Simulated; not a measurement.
# S6Ba2Ag2Zr2, a composed functional: a self-consistent calculation at fixed positions

Program: an electronic-structure code (development build), plane waves with its own PAW datasets. The cell is a known structure type with other elements put in, at an estimated volume. It was generated, and needn't be a real material.

## Input

Lengths are in Å, energies in eV and positions fractional. Keys for the starting density, mixing and convergence are left out.

```yaml
crystal:
  lattice:
    - [0.0, 3.953044, 0.0]
    - [8.538339, -1.976522, 0.0]
    - [1.917798, 0.0, -8.157374]
  atoms:
    - { symbol: S, position: [0.5, 0.0, 0.5] }
    - { symbol: S, position: [0.6764, 0.3528, 0.6986] }
    - { symbol: S, position: [0.3236, 0.6472, 0.3014] }
    - { symbol: S, position: [0.0, 0.0, 0.0] }
    - { symbol: S, position: [0.3263, 0.6526, 0.8683] }
    - { symbol: S, position: [0.6737, 0.3474, 0.1317] }
    - { symbol: Ba, position: [0.136, 0.272, 0.4315] }
    - { symbol: Ba, position: [0.864, 0.728, 0.5685] }
    - { symbol: Ag, position: [0.5138, 0.0276, 0.7911] }
    - { symbol: Ag, position: [0.4862, 0.9724, 0.2089] }
    - { symbol: Zr, position: [0.1638, 0.3276, 0.9195] }
    - { symbol: Zr, position: [0.8362, 0.6724, 0.0805] }
kpoints:
  mp_grid: { grid: [5, 2, 3], shift: [0.0, 0.0, 0.5] }
magnetization:
  spin_polarized: false
scf:
  occupations: { method: fermi_dirac }
  lower_state_search: "off"
hamiltonian:
  pseudopotentials: { kind: paw }
  xc: { exchange: { b88: 0.5, rpbe: 0.5 }, correlation: pbe }
basis:
  ecutwfc: 420
```

## Result

- Free energy: -40977.4601 eV per cell, -3414.7883 eV per atom (its zero depends on the PAW datasets)
- Energy extrapolated to zero smearing: -40977.3806 eV per cell
- Valence electrons: 118
- k-points at the start of the run: 16
- Spin: not polarised

Electrons near each atom are the smooth valence density's integral over a sphere (radii in Å: S 1.32, Ba 1.40, Ag 1.40, Zr 1.40). The spheres may overlap, only waves up to 11 Å⁻¹ are summed, and the values aren't ionic charges.

| Atom | Electrons |
|---|---|
| S 1 | 5.47 |
| S 2 | 5.39 |
| S 3 | 5.39 |
| S 4 | 5.40 |
| S 5 | 5.41 |
| S 6 | 5.41 |
| Ba 7 | 7.42 |
| Ba 8 | 7.42 |
| Ag 9 | 18.03 |
| Ag 10 | 18.03 |
| Zr 11 | 9.85 |
| Zr 12 | 9.85 |

Long-wave Fourier components of the smooth valence density, as its integral over the cell times exp(-iG·r), in electrons:

| h k l | d, Å | Re | Im |
|---|---|---|---|
| 0 1 0 | 8.312 | 21.0 | 0.00 |
| 0 0 1 | 8.157 | 16.3 | 0.00 |
| 0 1 1 | 6.630 | 9.84 | 0.00 |
| 0 1 -1 | 5.252 | -8.70 | 0.00 |
| 0 2 0 | 4.156 | 12.3 | 0.00 |
| 0 2 1 | 4.102 | 10.8 | 0.00 |
| 0 0 2 | 4.079 | -10.0 | 0.00 |
| 0 1 2 | 4.046 | -6.50 | 0.00 |
| 1 0 0 | 3.846 | -21.8 | 0.00 |
| 1 -1 0 | 3.846 | -21.8 | 0.00 |
| 1 0 1 | 3.552 | -1.36 | 0.00 |
| 1 -1 -1 | 3.552 | -1.36 | 0.00 |
| 1 0 -1 | 3.410 | 0.06 | 0.00 |
| 1 -1 1 | 3.410 | 0.06 | 0.00 |

This state isn't known to be the ground state.
